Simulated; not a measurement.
# Te6Cu2Ge2, r2SCAN: a self-consistent calculation at fixed positions

Program: an electronic-structure code (development build), plane waves with its own PAW datasets. The cell is a known structure type with other elements put in, at an estimated volume. It was generated, and needn't be a real material.

## Input

Lengths are in Å, energies in eV and positions fractional. Keys for the starting density, mixing and convergence are left out.

```yaml
crystal:
  lattice:
    - [6.73329071, 0.0, 0.0]
    - [-3.36664535, 5.83120397, 0.0]
    - [-3.36664535, 1.94373433, 6.73885782]
  atoms:
    - { symbol: Te, position: [0.9112, 0.7188, 0.7446], spin: 0.0 }
    - { symbol: Te, position: [0.2812, 0.4478, 0.7446], spin: 0.0 }
    - { symbol: Te, position: [0.5522, 0.0888, 0.7446], spin: 0.0 }
    - { symbol: Te, position: [0.0888, 0.2812, 0.2554], spin: 0.0 }
    - { symbol: Te, position: [0.7188, 0.5522, 0.2554], spin: 0.0 }
    - { symbol: Te, position: [0.4478, 0.9112, 0.2554], spin: 0.0 }
    - { symbol: Cu, position: [0.3302, 0.6698, 0.9906], spin: 1.0 }
    - { symbol: Cu, position: [0.6698, 0.3302, 0.0094], spin: 1.0 }
    - { symbol: Ge, position: [0.059, 0.941, 0.177], spin: 0.0 }
    - { symbol: Ge, position: [0.941, 0.059, 0.823], spin: 0.0 }
kpoints:
  mp_grid: { grid: [3, 3, 3], shift: [0.0, 0.0, 0.0] }
magnetization:
  spin_polarized: true
scf:
  occupations: { method: fermi_dirac }
hamiltonian:
  pseudopotentials: { kind: paw }
  xc: r2scan
basis:
  ecutwfc: 500
```

## Result

- Free energy: -63836.7054 eV per cell, -6383.6705 eV per atom (its zero depends on the PAW datasets)
- Energy extrapolated to zero smearing: -63836.5826 eV per cell
- Valence electrons: 162
- k-points at the start of the run: 6
- Spin: collinear, with every site's spin moment under 0.01 μB

Electrons near each atom are the smooth valence density's integral over a sphere (radii in Å: Te 1.40, Cu 1.40, Ge 1.40). The spheres may overlap, only waves up to 11 Å⁻¹ are summed, and the values aren't ionic charges.

| Atom | Electrons |
|---|---|
| Te 1 | 14.12 |
| Te 2 | 14.12 |
| Te 3 | 14.12 |
| Te 4 | 14.12 |
| Te 5 | 14.12 |
| Te 6 | 14.12 |
| Cu 7 | 18.40 |
| Cu 8 | 18.40 |
| Ge 9 | 13.23 |
| Ge 10 | 13.23 |

Long-wave Fourier components of the smooth valence density, as its integral over the cell times exp(-iG·r), in electrons:

| h k l | d, Å | Re | Im |
|---|---|---|---|
| 0 0 1 | 6.739 | 44.1 | 0.00 |
| 0 1 0 | 5.603 | -1.80 | 0.00 |
| 1 0 0 | 5.603 | -1.80 | 0.00 |
| 1 -1 -1 | 5.603 | -1.80 | 0.00 |
| 0 1 1 | 5.051 | -3.69 | 0.00 |
| 1 0 -1 | 5.051 | -3.69 | 0.00 |
| 1 -1 0 | 5.051 | -3.69 | 0.00 |
| 0 1 -1 | 3.819 | -8.62 | 0.00 |
| 1 0 1 | 3.819 | -8.62 | 0.00 |
| 1 -1 -2 | 3.819 | -8.62 | 0.00 |
| 0 0 2 | 3.369 | -43.4 | 0.00 |
| 1 -2 -1 | 3.367 | 21.2 | 0.00 |
| 1 1 0 | 3.367 | 21.2 | 0.00 |
| 2 -1 -1 | 3.367 | 21.2 | 0.00 |

This state isn't known to be the ground state.
